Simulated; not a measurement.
# TbO2, PBEsol +U with spin-orbit coupling: a self-consistent calculation at fixed positions

Program: an electronic-structure code (development build), plane waves with its own PAW datasets. The cell is a known structure type with other elements put in, at an estimated volume, with no exact symmetry. It was generated, and needn't be a real material.

## Input

Lengths are in Å, energies in eV and positions fractional. Keys for the starting density, mixing and convergence are left out.

```yaml
crystal:
  lattice:
    - [0.0, 2.61176172, 2.61176172]
    - [2.61176172, 0.0, 2.61176172]
    - [2.61176172, 2.61176172, 0.0]
  atoms:
    - { symbol: Tb, position: [0.000306031, 0.000984437, 0.995167437] }
    - { symbol: O, position: [0.242735057, 0.245934403, 0.251876982] }
    - { symbol: O, position: [0.750849434, 0.761300916, 0.738965059] }
kpoints:
  mp_grid: { grid: [6, 6, 6], shift: [0.0, 0.0, 0.0] }
magnetization:
  noncollinear: true
  spin_orbit: true
scf:
  occupations: { method: fermi_dirac }
hamiltonian:
  pseudopotentials: { kind: paw_fr }
  xc: pbesol
  hubbard:
    projectors: all-electron-ortho-atomic
    sites: [{ species: Tb, l: f, u_eff: 4.23 }]
basis:
  ecutwfc: 420
```

## Result

- Free energy: -10967.2433 eV per cell, -3655.7478 eV per atom (its zero depends on the PAW datasets)
- Energy extrapolated to zero smearing: -10967.1805 eV per cell
- Valence electrons: 31
- k-points at the start of the run: 112
- Spin: spinor wavefunctions, with every site's spin moment under 0.01 μB

Electrons near each atom are the smooth valence density's integral over a sphere (radii in Å: Tb 1.40, O 0.95). The spheres may overlap, only waves up to 11 Å⁻¹ are summed, and the values aren't ionic charges.

| Atom | Electrons |
|---|---|
| Tb 1 | 17.11 |
| O 2 | 5.65 |
| O 3 | 5.65 |

Eigenvalues of the Hubbard occupation matrices (spin and orbital together):

- Tb 1 4f: 0.02 0.02 0.03 0.03 0.06 0.06 0.95 0.95 0.99 0.99 0.99 0.99 0.99 0.99

Long-wave Fourier components of the smooth valence density, as its integral over the cell times exp(-iG·r), in electrons:

| h k l | d, Å | Re | Im |
|---|---|---|---|
| 0 1 0 | 3.016 | 12.0 | -0.08 |
| 1 0 0 | 3.016 | 11.8 | -0.02 |
| 1 1 1 | 3.016 | 11.3 | 0.25 |
| 0 0 1 | 3.016 | 11.2 | 0.34 |
| 0 1 1 | 2.612 | 2.14 | 0.20 |
| 1 0 1 | 2.612 | 2.15 | -0.11 |
| 1 1 0 | 2.612 | 2.16 | -0.06 |
| 1 -1 0 | 1.847 | 12.0 | 0.26 |
| 1 2 1 | 1.847 | 12.0 | 0.13 |
| 2 1 1 | 1.847 | 12.0 | 0.38 |
| 0 1 -1 | 1.847 | 12.0 | -0.52 |
| 1 0 -1 | 1.847 | 12.1 | -0.26 |
| 1 1 2 | 1.847 | 12.0 | 0.65 |
| 0 2 1 | 1.575 | 4.84 | 0.09 |

A later search on this cell and these settings reached a state 1801 meV per atom lower, so the state above isn't the ground state. An open f shell has many self-consistent states, and a run often ends in a higher one.
